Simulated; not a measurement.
# Ru10Mo2, a composed functional: a self-consistent calculation at fixed positions

Program: an electronic-structure code (development build), plane waves with its own PAW datasets. The cell is a known structure type with other elements put in, at an estimated volume. It was generated, and needn't be a real material.

## Input

Lengths are in Å, energies in eV and positions fractional. Keys for the starting density, mixing and convergence are left out.

```yaml
crystal:
  lattice:
    - [2.434605, 4.216858, 0.0]
    - [-2.434605, 4.216858, 0.0]
    - [0.0, -2.811239, 8.598892]
  atoms:
    - { symbol: Ru, position: [0.583, 0.917, 0.75] }
    - { symbol: Ru, position: [0.25, 0.583, 0.75] }
    - { symbol: Ru, position: [0.917, 0.25, 0.75] }
    - { symbol: Ru, position: [0.417, 0.083, 0.25] }
    - { symbol: Ru, position: [0.75, 0.417, 0.25] }
    - { symbol: Ru, position: [0.083, 0.75, 0.25] }
    - { symbol: Mo, position: [0.0, 0.0, 0.0] }
    - { symbol: Mo, position: [0.5, 0.5, 0.5] }
    - { symbol: Ru, position: [0.167, 0.167, 0.501] }
    - { symbol: Ru, position: [0.333, 0.333, 0.999] }
    - { symbol: Ru, position: [0.833, 0.833, 0.499] }
    - { symbol: Ru, position: [0.667, 0.667, 0.001] }
kpoints:
  mp_grid: { grid: [4, 4, 2], shift: [0.0, 0.0, 0.5] }
magnetization:
  spin_polarized: false
scf:
  occupations: { method: fermi_dirac, width: 0.0127 }
  lower_state_search: "off"
hamiltonian:
  pseudopotentials: { kind: paw }
  xc: { exchange: r2scan, correlation: pbe }
basis:
  ecutwfc: 500
```

## Result

- Free energy: -68833.3846 eV per cell, -5736.1154 eV per atom (its zero depends on the PAW datasets)
- Energy extrapolated to zero smearing: -68833.3818 eV per cell
- Valence electrons: 188
- k-points at the start of the run: 10
- Spin: not polarised

Electrons near each atom are the smooth valence density's integral over a sphere (radii in Å: Ru 1.40, Mo 1.40). The spheres may overlap, only waves up to 11 Å⁻¹ are summed, and the values aren't ionic charges.

| Atom | Electrons |
|---|---|
| Ru 1 | 15.26 |
| Ru 2 | 15.26 |
| Ru 3 | 15.26 |
| Ru 4 | 15.26 |
| Ru 5 | 15.26 |
| Ru 6 | 15.26 |
| Mo 7 | 12.74 |
| Mo 8 | 12.74 |
| Ru 9 | 15.28 |
| Ru 10 | 15.28 |
| Ru 11 | 15.28 |
| Ru 12 | 15.28 |

Long-wave Fourier components of the smooth valence density, as its integral over the cell times exp(-iG·r), in electrons:

| h k l | d, Å | Re | Im |
|---|---|---|---|
| 0 0 2 | 4.299 | -4.17 | 0.00 |
| 1 0 -1 | 4.008 | -4.43 | 0.00 |
| 0 1 -1 | 4.008 | -4.43 | 0.00 |
| 1 1 0 | 4.008 | -4.42 | 0.00 |
| 1 0 1 | 3.529 | -3.73 | 0.00 |
| 0 1 1 | 3.529 | -3.73 | 0.00 |
| 1 1 -2 | 3.529 | -3.74 | 0.00 |
| 0 1 -3 | 2.562 | -4.10 | 0.00 |
| 1 0 -3 | 2.562 | -4.10 | 0.00 |
| 1 1 2 | 2.562 | -4.11 | 0.00 |
| 2 1 -1 | 2.435 | 19.4 | 0.00 |
| 1 2 -1 | 2.435 | 19.4 | 0.00 |
| 1 -1 0 | 2.435 | 19.4 | 0.00 |
| 1 2 0 | 2.342 | -37.8 | 0.00 |

This state isn't known to be the ground state.
